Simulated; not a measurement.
# Ge4Se4Pt4, PBE: a self-consistent calculation at fixed positions

Program: an electronic-structure code (development build), plane waves with its own PAW datasets. The cell is a crystal's, with a point defect. It was generated, and needn't be a real material.

## Input

Lengths are in Å, energies in eV and positions fractional. Keys for the starting density, mixing and convergence are left out.

```yaml
crystal:
  lattice:
    - [5.920892, 0.059773, 0.029201]
    - [0.06034, 5.769206, -0.020959]
    - [0.02909, -0.020683, 5.812218]
  atoms:
    - { symbol: Ge, position: [0.34139, 0.107922, 0.602763] }
    - { symbol: Ge, position: [0.60651, 0.841017, 0.141045] }
    - { symbol: Ge, position: [0.111642, 0.123246, 0.089977] }
    - { symbol: Ge, position: [0.887014, 0.898496, 0.592388] }
    - { symbol: Se, position: [0.014665, 0.712017, 0.920183] }
    - { symbol: Pt, position: [0.002578, 0.21561, 0.503555] }
    - { symbol: Pt, position: [0.478261, 0.761815, 0.504337] }
    - { symbol: Pt, position: [0.545685, 0.26955, 0.014289] }
    - { symbol: Se, position: [0.625274, 0.381941, 0.438403] }
    - { symbol: Pt, position: [0.367516, 0.598186, 0.885927] }
    - { symbol: Se, position: [0.881329, 0.412258, 0.881882] }
    - { symbol: Se, position: [0.139529, 0.597424, 0.412609] }
kpoints:
  mp_grid: { grid: [3, 3, 3], shift: [0.0, 0.0, 0.5] }
magnetization:
  spin_polarized: false
scf:
  occupations: { method: gaussian, width: 0.0224 }
  lower_state_search: "off"
hamiltonian:
  pseudopotentials: { kind: paw }
  xc: pbe
basis:
  ecutwfc: 420
```

## Result

- Free energy: -89139.9403 eV per cell, -7428.3284 eV per atom (its zero depends on the PAW datasets)
- Energy extrapolated to zero smearing: -89139.9395 eV per cell
- Valence electrons: 192
- k-points at the start of the run: 14
- Spin: not polarised

Electrons near each atom are the smooth valence density's integral over a sphere (radii in Å: Ge 1.40, Se 1.40, Pt 1.40). The spheres may overlap, only waves up to 11 Å⁻¹ are summed, and the values aren't ionic charges.

| Atom | Electrons |
|---|---|
| Ge 1 | 13.69 |
| Ge 2 | 13.12 |
| Ge 3 | 12.93 |
| Ge 4 | 13.91 |
| Se 5 | 16.28 |
| Pt 6 | 17.92 |
| Pt 7 | 17.73 |
| Pt 8 | 17.39 |
| Se 9 | 15.41 |
| Pt 10 | 17.62 |
| Se 11 | 16.09 |
| Se 12 | 15.47 |

Long-wave Fourier components of the smooth valence density, as the integral over the cell of the density times exp(-iG·r), in electrons:

| h k l | d, Å | Re | Im |
|---|---|---|---|
| 1 0 0 | 5.920 | 0.60 | -4.73 |
| 0 0 1 | 5.812 | -8.18 | 11.2 |
| 0 1 0 | 5.768 | -12.3 | 0.15 |
| 1 1 0 | 4.175 | 11.1 | -6.35 |
| 1 0 1 | 4.168 | 1.91 | 13.2 |
| 1 0 -1 | 4.127 | -4.42 | -6.48 |
| 0 1 -1 | 4.109 | -7.27 | 4.81 |
| 1 -1 0 | 4.089 | -4.19 | 4.28 |
| 0 1 1 | 4.079 | -14.5 | -6.29 |
| 1 1 1 | 3.393 | -6.46 | 15.3 |
| 1 1 -1 | 3.388 | 1.07 | 9.72 |
| 1 -1 1 | 3.364 | 4.73 | -17.2 |
| 1 -1 -1 | 3.325 | -12.4 | -11.7 |
| 2 0 0 | 2.960 | 39.9 | -5.81 |

This state isn't known to be the ground state.
